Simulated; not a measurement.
# Dy4Ge8Ni4, r2SCAN: a self-consistent calculation at fixed positions

Program: an electronic-structure code (development build), plane waves with its own PAW datasets. The cell is strained, with displaced atoms. It was generated, and needn't be a real material.

## Input

Lengths are in Å, energies in eV and positions fractional. Keys for the starting density, mixing and convergence are left out.

```yaml
crystal:
  lattice:
    - [-0.05206, 8.623073, -0.133567]
    - [4.216468, -0.024539, 0.008708]
    - [2.065797, 4.417887, -7.734955]
  atoms:
    - { symbol: Dy, position: [0.738171, 0.216686, 0.58444] }
    - { symbol: Dy, position: [0.32046, 0.800713, 0.418569] }
    - { symbol: Dy, position: [0.273264, 0.020223, 0.994103] }
    - { symbol: Dy, position: [0.699862, 0.969922, 0.011045] }
    - { symbol: Ge, position: [0.922268, 0.400992, 0.1667] }
    - { symbol: Ge, position: [0.092211, 0.51933, 0.819668] }
    - { symbol: Ge, position: [0.579833, 0.543534, 0.869408] }
    - { symbol: Ge, position: [0.453125, 0.433785, 0.158092] }
    - { symbol: Ge, position: [0.356613, 0.199854, 0.603074] }
    - { symbol: Ge, position: [0.054502, 0.245083, 0.60912] }
    - { symbol: Ge, position: [0.661078, 0.8119, 0.387134] }
    - { symbol: Ge, position: [0.97938, 0.790985, 0.402374] }
    - { symbol: Ni, position: [0.57833, 0.385811, 0.329995] }
    - { symbol: Ni, position: [0.076692, 0.341901, 0.303363] }
    - { symbol: Ni, position: [0.406986, 0.621627, 0.701141] }
    - { symbol: Ni, position: [0.867423, 0.604934, 0.709899] }
kpoints:
  mp_grid: { grid: [3, 5, 3], shift: [0.0, 0.5, 0.5] }
magnetization:
  spin_polarized: false
scf:
  occupations: { method: fermi_dirac }
  lower_state_search: standard
hamiltonian:
  pseudopotentials: { kind: paw }
  xc: r2scan
basis:
  ecutwfc: 500
```

## Result

- Free energy: -100265.6184 eV per cell, -6266.6012 eV per atom (its zero depends on the PAW datasets)
- Energy extrapolated to zero smearing: -100265.0155 eV per cell
- Valence electrons: 264
- k-points at the start of the run: 23
- Spin: not polarised

Electrons near each atom are the smooth valence density's integral over a sphere (radii in Å: Dy 1.40, Ge 1.40, Ni 1.38). The spheres may overlap, only waves up to 11 Å⁻¹ are summed, and the values aren't ionic charges.

| Atom | Electrons |
|---|---|
| Dy 1 | 18.06 |
| Dy 2 | 18.08 |
| Dy 3 | 17.79 |
| Dy 4 | 17.91 |
| Ge 5 | 13.01 |
| Ge 6 | 13.00 |
| Ge 7 | 13.58 |
| Ge 8 | 13.46 |
| Ge 9 | 13.44 |
| Ge 10 | 13.25 |
| Ge 11 | 13.26 |
| Ge 12 | 13.33 |
| Ni 13 | 18.27 |
| Ni 14 | 18.07 |
| Ni 15 | 17.93 |
| Ni 16 | 18.18 |

Long-wave Fourier components of the smooth valence density, as its integral over the cell times exp(-iG·r), in electrons:

| h k l | d, Å | Re | Im |
|---|---|---|---|
| 0 0 1 | 7.670 | -31.7 | 0.68 |
| 1 0 1 | 7.616 | -7.29 | 2.21 |
| 1 0 0 | 7.417 | -11.5 | 4.03 |
| 1 0 2 | 4.458 | -11.0 | -5.99 |
| 1 0 -1 | 4.339 | -10.0 | -1.07 |
| 2 0 1 | 4.310 | -32.5 | -30.0 |
| 0 1 0 | 4.069 | -36.0 | -9.74 |
| 0 1 1 | 4.061 | -5.11 | -7.05 |
| 0 0 2 | 3.835 | -8.78 | 4.67 |
| 2 0 2 | 3.808 | 2.87 | 3.50 |
| 1 -1 0 | 3.805 | -3.60 | 6.54 |
| 1 1 1 | 3.770 | -12.6 | -4.45 |
| 2 0 0 | 3.709 | 9.23 | 1.40 |
| 1 -1 1 | 3.432 | 7.60 | -3.33 |

This state isn't known to be the ground state.
